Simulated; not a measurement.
# C3OSiH10, PBE: a self-consistent calculation at fixed positions

Program: an electronic-structure code (development build), plane waves with its own PAW datasets. The system is an isolated atom, molecule or cluster in a periodic box.

## Input

Lengths are in Å, energies in eV and positions fractional. Keys for the starting density, mixing and convergence are left out.

```yaml
crystal:
  lattice:
    - [10.994891, 0.0, 0.0]
    - [0.0, 11.614891, 0.0]
    - [0.0, 0.0, 11.312275]
  atoms:
    - { symbol: C, position: [0.397299486, 0.574008419, 0.588247066] }
    - { symbol: O, position: [0.357154495, 0.653382873, 0.508211961] }
    - { symbol: Si, position: [0.489694037, 0.465161998, 0.503036442] }
    - { symbol: C, position: [0.594334478, 0.39080176, 0.616516734] }
    - { symbol: C, position: [0.585393627, 0.542988345, 0.390348464] }
    - { symbol: H, position: [0.322786382, 0.521353543, 0.628524092] }
    - { symbol: H, position: [0.455897837, 0.605926208, 0.651911258] }
    - { symbol: H, position: [0.426323733, 0.694443885, 0.500230441] }
    - { symbol: H, position: [0.411806522, 0.376895516, 0.447750842] }
    - { symbol: H, position: [0.677213618, 0.362451022, 0.560062652] }
    - { symbol: H, position: [0.549883327, 0.305556115, 0.65466355] }
    - { symbol: H, position: [0.624079529, 0.439171583, 0.686269929] }
    - { symbol: H, position: [0.526535648, 0.562063218, 0.313730071] }
    - { symbol: H, position: [0.616072613, 0.616826927, 0.432992167] }
    - { symbol: H, position: [0.655040526, 0.487289843, 0.359283281] }
kpoints:
  mp_grid: { grid: [1, 1, 1], shift: [0.0, 0.0, 0.0] }
magnetization:
  spin_polarized: false
scf:
  occupations: { method: gaussian, width: 0.0226 }
  lower_state_search: "off"
hamiltonian:
  pseudopotentials: { kind: paw }
  xc: pbe
basis:
  ecutwfc: 420
```

## Result

- Free energy: -2115.1970 eV per cell, -141.0131 eV per atom (its zero depends on the PAW datasets)
- Energy extrapolated to zero smearing: -2115.1970 eV per cell
- Valence electrons: 32
- k-points at the start of the run: 1
- Spin: not polarised

Electrons near each atom are the smooth valence density's integral over a sphere (radii in Å: C 1.06, O 0.95, Si 1.40, H 0.66). The spheres may overlap, only waves up to 11 Å⁻¹ are summed, and the values aren't ionic charges.

| Atom | Electrons |
|---|---|
| C 1 | 4.88 |
| O 2 | 6.09 |
| Si 3 | 4.34 |
| C 4 | 4.40 |
| C 5 | 4.59 |
| H 6 | 0.84 |
| H 7 | 0.96 |
| H 8 | 1.26 |
| H 9 | 0.74 |
| H 10 | 0.79 |
| H 11 | 0.76 |
| H 12 | 0.96 |
| H 13 | 0.85 |
| H 14 | 0.93 |
| H 15 | 0.90 |

Long-wave Fourier components of the smooth valence density, as its integral over the cell times exp(-iG·r), in electrons:

| h k l | d, Å | Re | Im |
|---|---|---|---|
| 0 1 0 | 11.615 | -24.3 | 4.21 |
| 0 0 1 | 11.312 | -25.5 | 3.67 |
| 1 0 0 | 10.995 | -24.0 | -1.76 |
| 0 1 1 | 8.104 | 21.2 | -6.55 |
| 0 1 -1 | 8.104 | 16.8 | -2.29 |
| 1 1 0 | 7.985 | 25.1 | -2.26 |
| 1 -1 0 | 7.985 | 11.9 | 2.77 |
| 1 0 1 | 7.884 | 20.6 | 0.45 |
| 1 0 -1 | 7.884 | 17.3 | 5.53 |
| 1 1 1 | 6.523 | -23.8 | 5.83 |
| 1 1 -1 | 6.523 | -16.4 | -3.00 |
| 1 -1 1 | 6.523 | -8.75 | -5.66 |
| 1 -1 -1 | 6.523 | -8.57 | -2.20 |
| 0 2 0 | 5.807 | 8.22 | -5.20 |

This state isn't known to be the ground state.
